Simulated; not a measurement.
# ITa, r2SCAN with spin-orbit coupling: a self-consistent calculation at fixed positions

Program: an electronic-structure code (development build), plane waves with its own PAW datasets. The cell is a known structure type with other elements put in, at an estimated volume. It was generated, and needn't be a real material.

## Input

Lengths are in Å, energies in eV and positions fractional. Keys for the starting density, mixing and convergence are left out.

```yaml
crystal:
  lattice:
    - [3.82979, 0.0, 0.0]
    - [0.0, 3.82979, 0.0]
    - [0.0, 0.0, 4.25128]
  atoms:
    - { symbol: I, position: [0.0, 0.0, 0.0] }
    - { symbol: Ta, position: [0.5, 0.5, 0.5] }
kpoints:
  mp_grid: { grid: [5, 5, 4], shift: [0.5, 0.5, 0.0] }
magnetization:
  noncollinear: true
  spin_orbit: true
scf:
  occupations: { method: fermi_dirac }
hamiltonian:
  pseudopotentials: { kind: paw_fr }
  xc: r2scan
basis:
  ecutwfc: 500
```

## Result

- Free energy: -17432.3850 eV per cell, -8716.1925 eV per atom (its zero depends on the PAW datasets)
- Energy extrapolated to zero smearing: -17432.3211 eV per cell
- Valence electrons: 30
- k-points at the start of the run: 18
- Spin: spinor wavefunctions, with every site's spin moment under 0.01 μB

Electrons near each atom are the smooth valence density's integral over a sphere (radii in Å: I 1.40, Ta 1.40). The spheres may overlap, only waves up to 11 Å⁻¹ are summed, and the values aren't ionic charges.

| Atom | Electrons |
|---|---|
| I 1 | 14.97 |
| Ta 2 | 10.64 |

Long-wave Fourier components of the smooth valence density, as its integral over the cell times exp(-iG·r), in electrons:

| h k l | d, Å | Re | Im |
|---|---|---|---|
| 0 0 1 | 4.251 | 3.84 | 0.00 |
| 0 1 0 | 3.830 | 3.86 | 0.00 |
| 1 0 0 | 3.830 | 3.86 | 0.00 |
| 0 1 1 | 2.845 | 15.6 | 0.00 |
| 0 1 -1 | 2.845 | 15.6 | 0.00 |
| 1 0 1 | 2.845 | 15.6 | 0.00 |
| 1 0 -1 | 2.845 | 15.6 | 0.00 |
| 1 1 0 | 2.708 | 14.8 | 0.00 |
| 1 -1 0 | 2.708 | 14.8 | 0.00 |
| 1 1 1 | 2.284 | 3.24 | 0.00 |
| 1 1 -1 | 2.284 | 3.24 | 0.00 |
| 1 -1 1 | 2.284 | 3.24 | 0.00 |
| 1 -1 -1 | 2.284 | 3.24 | 0.00 |
| 0 0 2 | 2.126 | 11.1 | 0.00 |

A later search on this cell and these settings reached a lower state, so the state above isn't the ground state.
